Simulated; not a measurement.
# Ru2B6V2, PBE: a self-consistent calculation at fixed positions

Program: an electronic-structure code (development build), plane waves with its own PAW datasets. The cell is a known structure type with other elements put in, then strained and with its atoms displaced. It was generated, and needn't be a real material.

## Input

Lengths are in Å, energies in eV and positions fractional. Keys for the starting density, mixing and convergence are left out.

```yaml
crystal:
  lattice:
    - [3.156663, -0.034754, 0.016603]
    - [1.67865, -9.069931, 0.036305]
    - [-0.016275, 0.00951, -3.059256]
  atoms:
    - { symbol: Ru, position: [0.242144, 0.598337, 0.686445] }
    - { symbol: Ru, position: [0.772842, 0.409899, 0.254706] }
    - { symbol: B, position: [0.703106, 0.690825, 0.753956] }
    - { symbol: B, position: [0.338029, 0.303073, 0.244846] }
    - { symbol: V, position: [0.886947, 0.150468, 0.760919] }
    - { symbol: V, position: [0.089597, 0.850442, 0.245725] }
    - { symbol: B, position: [0.24788, 0.355232, 0.722299] }
    - { symbol: B, position: [0.684877, 0.656344, 0.293991] }
    - { symbol: B, position: [0.499851, 0.943587, 0.757275] }
    - { symbol: B, position: [0.493565, 0.057125, 0.273413] }
kpoints:
  mp_grid: { grid: [6, 2, 6], shift: [0.5, 0.0, 0.5] }
magnetization:
  spin_polarized: false
scf:
  occupations: { method: fermi_dirac }
  lower_state_search: "off"
hamiltonian:
  pseudopotentials: { kind: paw }
  xc: pbe
basis:
  ecutwfc: 420
```

## Result

- Free energy: -18515.9427 eV per cell, -1851.5943 eV per atom (its zero depends on the PAW datasets)
- Energy extrapolated to zero smearing: -18515.8730 eV per cell
- Valence electrons: 76
- k-points at the start of the run: 36
- Spin: not polarised

Electrons near each atom are the smooth valence density's integral over a sphere (radii in Å: Ru 1.40, B 1.15, V 1.40). The spheres may overlap, only waves up to 11 Å⁻¹ are summed, and the values aren't ionic charges.

| Atom | Electrons |
|---|---|
| Ru 1 | 16.53 |
| Ru 2 | 16.34 |
| B 3 | 4.60 |
| B 4 | 4.24 |
| V 5 | 12.43 |
| V 6 | 12.46 |
| B 7 | 3.75 |
| B 8 | 3.98 |
| B 9 | 3.01 |
| B 10 | 3.03 |

Long-wave Fourier components of the smooth valence density, as its integral over the cell times exp(-iG·r), in electrons:

| h k l | d, Å | Re | Im |
|---|---|---|---|
| 0 1 0 | 9.051 | -10.5 | 0.68 |
| 0 2 0 | 4.525 | 1.63 | -0.50 |
| 1 1 0 | 3.121 | 18.9 | 0.29 |
| 1 0 0 | 3.098 | 10.9 | 0.93 |
| 0 0 1 | 3.059 | -4.13 | -0.76 |
| 0 3 0 | 3.017 | -5.18 | -0.34 |
| 0 1 -1 | 2.903 | 2.23 | -3.03 |
| 0 1 1 | 2.893 | 5.61 | -1.61 |
| 1 2 0 | 2.822 | -8.04 | 2.07 |
| 1 -1 0 | 2.772 | -9.12 | 0.39 |
| 0 2 -1 | 2.542 | -27.8 | 3.64 |
| 0 2 1 | 2.527 | 25.0 | 1.88 |
| 1 3 0 | 2.405 | 5.39 | -2.52 |
| 1 -2 0 | 2.353 | -0.19 | -1.26 |

This state isn't known to be the ground state.
